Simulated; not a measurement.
# La2Br4, PBE: a self-consistent calculation at fixed positions

Program: an electronic-structure code (development build), plane waves with its own PAW datasets. The cell matches entry 1540321 of the Crystallography Open Database, at 1.021 times its volume per atom.

## Input

Lengths are in Å, energies in eV and positions fractional. Keys for the starting density, mixing and convergence are left out.

```yaml
crystal:
  lattice:
    - [2.063877, 3.574735, 0.0]
    - [-2.063877, 3.574735, 0.0]
    - [0.0, 0.0, 13.99819]
  atoms:
    - { symbol: La, position: [0.0, 0.0, 0.25] }
    - { symbol: La, position: [0.0, 0.0, 0.75] }
    - { symbol: Br, position: [0.3333, 0.3334, 0.3907] }
    - { symbol: Br, position: [0.6666, 0.6667, 0.8907] }
    - { symbol: Br, position: [0.3333, 0.3334, 0.1093] }
    - { symbol: Br, position: [0.6667, 0.6667, 0.6093] }
kpoints:
  mp_grid: { grid: [5, 5, 2], shift: [0.0, 0.0, 0.5] }
magnetization:
  spin_polarized: false
scf:
  occupations: { method: fermi_dirac }
  lower_state_search: "off"
hamiltonian:
  pseudopotentials: { kind: paw }
  xc: pbe
basis:
  ecutwfc: 420
```

## Result

- Free energy: -23643.4685 eV per cell, -3940.5781 eV per atom (its zero depends on the PAW datasets)
- Energy extrapolated to zero smearing: -23643.3501 eV per cell
- Valence electrons: 50
- k-points at the start of the run: 15
- Spin: not polarised

Electrons near each atom are the smooth valence density's integral over a sphere (radii in Å: La 1.40, Br 1.40). The spheres may overlap, only waves up to 11 Å⁻¹ are summed, and the values aren't ionic charges.

| Atom | Electrons |
|---|---|
| La 1 | 8.17 |
| La 2 | 8.17 |
| Br 3 | 6.09 |
| Br 4 | 6.09 |
| Br 5 | 6.09 |
| Br 6 | 6.09 |

Long-wave Fourier components of the smooth valence density, as its integral over the cell times exp(-iG·r), in electrons:

| h k l | d, Å | Re | Im |
|---|---|---|---|
| 0 0 2 | 6.999 | -12.8 | 0.00 |
| 0 1 0 | 3.575 | 2.70 | 0.00 |
| 1 1 0 | 3.575 | 2.71 | 0.00 |
| 1 0 0 | 3.575 | 2.71 | 0.00 |
| 0 0 4 | 3.499 | -3.35 | 0.00 |
| 0 1 1 | 3.464 | -7.92 | 0.00 |
| 0 1 -1 | 3.464 | 7.92 | 0.00 |
| 1 0 1 | 3.464 | -7.92 | 0.00 |
| 1 0 -1 | 3.464 | 7.92 | 0.00 |
| 1 1 1 | 3.464 | 7.92 | 0.00 |
| 1 1 -1 | 3.464 | -7.92 | 0.00 |
| 0 1 2 | 3.183 | -9.92 | 0.00 |
| 0 1 -2 | 3.183 | -9.92 | 0.00 |
| 1 0 2 | 3.183 | -9.92 | 0.00 |

This state isn't known to be the ground state.
